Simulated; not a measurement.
# B2, r2SCAN: a self-consistent calculation at fixed positions

Program: an electronic-structure code (development build), plane waves with its own PAW datasets. The system is an isolated atom, molecule or cluster in a periodic box.

## Input

Lengths are in Å, energies in eV and positions fractional. Keys for the starting density, mixing and convergence are left out.

```yaml
crystal:
  lattice:
    - [9.136983, 0.0, 0.0]
    - [0.0, 8.67341, 0.0]
    - [0.0, 0.0, 9.732595]
  atoms:
    - { symbol: B, position: [0.45782809, 0.483952718, 0.431072921], spin: 2.0 }
    - { symbol: B, position: [0.54217191, 0.516047282, 0.568927079] }
kpoints:
  mp_grid: { grid: [1, 1, 1], shift: [0.0, 0.0, 0.0] }
magnetization:
  spin_polarized: true
scf:
  occupations: { method: fermi_dirac }
hamiltonian:
  pseudopotentials: { kind: paw }
  xc: r2scan
basis:
  ecutwfc: 500
```

## Result

- Free energy: -304.3753 eV per cell, -152.1877 eV per atom (its zero depends on the PAW datasets)
- Energy extrapolated to zero smearing: -304.3753 eV per cell
- Valence electrons: 6
- k-points at the start of the run: 1
- Spin: collinear
- Total spin moment of the cell: about 4.0 μB

Electrons near each atom are the smooth valence density's integral over a sphere (radii in Å: B 1.15). The spheres may overlap, only waves up to 11 Å⁻¹ are summed, and the values aren't ionic charges. The spin moments are the program's own, from other spheres that don't overlap.

| Atom | Electrons | Spin moment, μB |
|---|---|---|
| B 1 | 2.43 | 0.53 |
| B 2 | 2.43 | 0.53 |

Long-wave Fourier components of the smooth valence density, as its integral over the cell times exp(-iG·r), in electrons:

| h k l | d, Å | Re | Im |
|---|---|---|---|
| 0 0 1 | 9.733 | -4.99 | 0.00 |
| 1 0 0 | 9.137 | -5.24 | 0.00 |
| 0 1 0 | 8.673 | -5.34 | 0.00 |
| 1 0 1 | 6.661 | 3.85 | 0.00 |
| 1 0 -1 | 6.661 | 4.90 | 0.00 |
| 0 1 1 | 6.475 | 4.25 | 0.00 |
| 0 1 -1 | 6.475 | 4.66 | 0.00 |
| 1 1 0 | 6.290 | 4.55 | 0.00 |
| 1 -1 0 | 6.290 | 4.80 | 0.00 |
| 1 1 1 | 5.283 | -3.18 | 0.00 |
| 1 1 -1 | 5.283 | -4.46 | 0.00 |
| 1 -1 1 | 5.283 | -3.72 | 0.00 |
| 1 -1 -1 | 5.283 | -4.31 | 0.00 |
| 0 0 2 | 4.866 | 2.82 | 0.00 |

This state isn't known to be the ground state.
